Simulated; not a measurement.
# Fe2Cr4S8, a composed functional: a self-consistent calculation at fixed positions

Program: an electronic-structure code (development build), plane waves with its own PAW datasets. The cell is disordered. It was generated, and needn't be a real material.

## Input

Lengths are in Å, energies in eV and positions fractional. Keys for the starting density, mixing and convergence are left out.

```yaml
crystal:
  lattice:
    - [5.912507, 1.130508, 0.42271]
    - [-0.988954, 6.17288, -0.393104]
    - [-0.749695, 1.298277, 7.421261]
  atoms:
    - { symbol: Fe, position: [0.809333, 0.743777, 0.806424] }
    - { symbol: Fe, position: [0.9646, 0.563736, 0.489014] }
    - { symbol: Cr, position: [0.181234, 0.420106, 0.873352] }
    - { symbol: Cr, position: [0.727231, 0.282086, 0.766656] }
    - { symbol: Cr, position: [0.446806, 0.641382, 0.566725] }
    - { symbol: Cr, position: [0.962172, 0.039448, 0.494665] }
    - { symbol: S, position: [0.354068, 0.991344, 0.311642] }
    - { symbol: S, position: [0.970016, 0.745345, 0.142677] }
    - { symbol: S, position: [0.308276, 0.973972, 0.759838] }
    - { symbol: S, position: [0.591788, 0.295895, 0.393542] }
    - { symbol: S, position: [0.568062, 0.97478, 0.026701] }
    - { symbol: S, position: [0.217983, 0.385385, 0.242895] }
    - { symbol: S, position: [0.92733, 0.155203, 0.117241] }
    - { symbol: S, position: [0.567784, 0.568114, 0.113407] }
kpoints:
  mp_grid: { grid: [3, 3, 3], shift: [0.0, 0.5, 0.5] }
magnetization:
  spin_polarized: false
scf:
  occupations: { method: fermi_dirac }
  lower_state_search: "off"
hamiltonian:
  pseudopotentials: { kind: paw }
  xc: { exchange: rpbe, correlation: pbe }
basis:
  ecutwfc: 420
```

## Result

- Free energy: -29724.9504 eV per cell, -2123.2107 eV per atom (its zero depends on the PAW datasets)
- Energy extrapolated to zero smearing: -29724.4424 eV per cell
- Valence electrons: 136
- k-points at the start of the run: 14
- Spin: not polarised

Electrons near each atom are the smooth valence density's integral over a sphere (radii in Å: Fe 1.40, Cr 1.40, S 1.32). The spheres may overlap, only waves up to 11 Å⁻¹ are summed, and the values aren't ionic charges.

| Atom | Electrons |
|---|---|
| Fe 1 | 15.02 |
| Fe 2 | 15.01 |
| Cr 3 | 12.63 |
| Cr 4 | 12.69 |
| Cr 5 | 12.68 |
| Cr 6 | 12.68 |
| S 7 | 5.11 |
| S 8 | 5.02 |
| S 9 | 5.00 |
| S 10 | 5.11 |
| S 11 | 5.10 |
| S 12 | 5.13 |
| S 13 | 5.09 |
| S 14 | 5.03 |

Long-wave Fourier components of the smooth valence density, as its integral over the cell times exp(-iG·r), in electrons:

| h k l | d, Å | Re | Im |
|---|---|---|---|
| 0 0 1 | 7.514 | -13.4 | 20.1 |
| 0 1 0 | 6.214 | -15.6 | 5.51 |
| 1 0 0 | 6.032 | 15.8 | 13.2 |
| 0 1 1 | 5.107 | -1.72 | -14.2 |
| 1 0 1 | 4.705 | -19.8 | 0.34 |
| 1 0 -1 | 4.702 | 5.33 | -0.46 |
| 0 1 -1 | 4.523 | 7.29 | 2.11 |
| 1 1 0 | 4.384 | -4.59 | 4.31 |
| 1 -1 0 | 4.275 | 3.34 | 5.24 |
| 1 1 1 | 3.939 | -17.9 | 4.79 |
| 1 -1 -1 | 3.858 | 5.45 | 4.56 |
| 0 0 2 | 3.757 | 4.57 | 9.82 |
| 1 1 -1 | 3.651 | -14.9 | 10.3 |
| 1 -1 1 | 3.588 | 1.05 | 4.53 |

This state isn't known to be the ground state.
